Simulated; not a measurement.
# STh, a composed functional: a self-consistent calculation at fixed positions

Program: an electronic-structure code (development build), plane waves with its own PAW datasets. The cell is a known structure type with other elements put in, at an estimated volume. It was generated, and needn't be a real material.

## Input

Lengths are in Å, energies in eV and positions fractional. Keys for the starting density, mixing and convergence are left out.

```yaml
crystal:
  lattice:
    - [0.0, 2.928151, 2.928151]
    - [2.928151, 0.0, 2.928151]
    - [2.928151, 2.928151, 0.0]
  atoms:
    - { symbol: S, position: [0.5, 0.5, 0.5] }
    - { symbol: Th, position: [0.0, 0.0, 0.0] }
kpoints:
  mp_grid: { grid: [3, 3, 3], shift: [0, 0, 0] }
magnetization:
  spin_polarized: false
scf:
  occupations: { method: fermi_dirac }
hamiltonian:
  pseudopotentials: { kind: paw }
  xc: { exchange: pbesol, correlation: pbesol, exx: { coeff: 0.107 } }
basis:
  ecutwfc: 420
```

## Result

The hybrid ran on the mesh above. Its free energy and density were then corrected to a 5×5×5 mesh, by adding the change that a PBEsol run showed between the two meshes.

- Free energy: -13967.5331 eV per cell, -6983.7666 eV per atom (its zero depends on the PAW datasets)
- Valence electrons: 18
- k-points at the start of the run: 4
- Spin: not polarised

Electrons near each atom are the smooth valence density's integral over a sphere (radii in Å: S 1.32, Th 1.40). The spheres may overlap, only waves up to 11 Å⁻¹ are summed, and the values aren't ionic charges.

| Atom | Electrons |
|---|---|
| S 1 | 5.47 |
| Th 2 | 8.52 |

Long-wave Fourier components of the smooth valence density, as its integral over the cell times exp(-iG·r), in electrons:

| h k l | d, Å | Re | Im |
|---|---|---|---|
| 0 1 0 | 3.381 | 1.58 | 0.00 |
| 1 0 0 | 3.381 | 1.58 | 0.00 |
| 0 0 1 | 3.381 | 1.58 | 0.00 |
| 1 1 1 | 3.381 | 1.58 | 0.00 |
| 0 1 1 | 2.928 | 6.05 | 0.00 |
| 1 0 1 | 2.928 | 6.05 | 0.00 |
| 1 1 0 | 2.928 | 6.05 | 0.00 |
| 1 -1 0 | 2.071 | 2.19 | 0.00 |
| 0 1 -1 | 2.071 | 2.19 | 0.00 |
| 1 0 -1 | 2.071 | 2.19 | 0.00 |
| 1 2 1 | 2.071 | 2.19 | 0.00 |
| 2 1 1 | 2.071 | 2.19 | 0.00 |
| 1 1 2 | 2.071 | 2.19 | 0.00 |
| 0 2 1 | 1.766 | 0.11 | 0.00 |

This state isn't known to be the ground state.
